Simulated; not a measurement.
# Li3Ag2N4, PBE: a self-consistent calculation at fixed positions

Program: an electronic-structure code (development build), plane waves with its own PAW datasets. The cell is a known structure type with other elements put in, then strained and with its atoms displaced. It was generated, and needn't be a real material.

## Input

Lengths are in Å, energies in eV and positions fractional. Keys for the starting density, mixing and convergence are left out.

```yaml
crystal:
  lattice:
    - [0.016255, 2.97206, 0.009705]
    - [5.290466, -1.456931, 0.011436]
    - [-1.549285, 1.45543, -6.843484]
  atoms:
    - { symbol: Li, position: [0.007983, 0.503942, 0.496428] }
    - { symbol: Li, position: [0.361062, 0.599174, 0.868606] }
    - { symbol: Li, position: [0.637713, 0.399408, 0.126355] }
    - { symbol: Ag, position: [0.148759, 0.045751, 0.725189] }
    - { symbol: Ag, position: [0.8304, 0.923007, 0.273773] }
    - { symbol: "N", position: [0.565978, 0.779927, 0.662913] }
    - { symbol: "N", position: [0.433811, 0.217463, 0.344634] }
    - { symbol: "N", position: [0.23407, 0.690707, 0.183527] }
    - { symbol: "N", position: [0.73323, 0.30594, 0.829469] }
kpoints:
  mp_grid: { grid: [6, 4, 3], shift: [0.5, 0.0, 0.5] }
magnetization:
  spin_polarized: false
scf:
  occupations: { method: fermi_dirac }
  lower_state_search: "off"
hamiltonian:
  pseudopotentials: { kind: paw }
  xc: pbe
basis:
  ecutwfc: 420
```

## Result

- Free energy: -17323.9155 eV per cell, -1924.8795 eV per atom (its zero depends on the PAW datasets)
- Energy extrapolated to zero smearing: -17323.7832 eV per cell
- Valence electrons: 67
- k-points at the start of the run: 36
- Spin: not polarised

Electrons near each atom are the smooth valence density's integral over a sphere (radii in Å: Li 1.40, Ag 1.40, N 1.02). The spheres may overlap, only waves up to 11 Å⁻¹ are summed, and the values aren't ionic charges.

| Atom | Electrons |
|---|---|
| Li 1 | 2.87 |
| Li 2 | 3.38 |
| Li 3 | 3.38 |
| Ag 4 | 18.57 |
| Ag 5 | 18.64 |
| N 6 | 4.71 |
| N 7 | 4.60 |
| N 8 | 4.81 |
| N 9 | 4.69 |

Long-wave Fourier components of the smooth valence density, as its integral over the cell times exp(-iG·r), in electrons:

| h k l | d, Å | Re | Im |
|---|---|---|---|
| 0 0 1 | 6.843 | -5.19 | -0.05 |
| 0 1 0 | 5.163 | 22.1 | 2.94 |
| 0 1 -1 | 4.655 | -16.7 | -1.87 |
| 0 1 1 | 3.737 | 2.52 | 0.53 |
| 0 0 2 | 3.422 | -31.7 | 0.42 |
| 0 1 -2 | 3.203 | -30.2 | -2.50 |
| 1 0 0 | 2.842 | 6.45 | 0.74 |
| 1 -1 1 | 2.821 | 3.36 | -0.19 |
| 1 0 1 | 2.765 | 11.6 | 0.86 |
| 1 -1 0 | 2.759 | 13.2 | -1.10 |
| 0 2 -1 | 2.617 | -14.4 | -3.01 |
| 0 1 2 | 2.596 | -15.2 | -3.04 |
| 0 2 0 | 2.581 | 8.67 | 2.85 |
| 1 0 -1 | 2.503 | -15.0 | -0.20 |

This state isn't known to be the ground state.
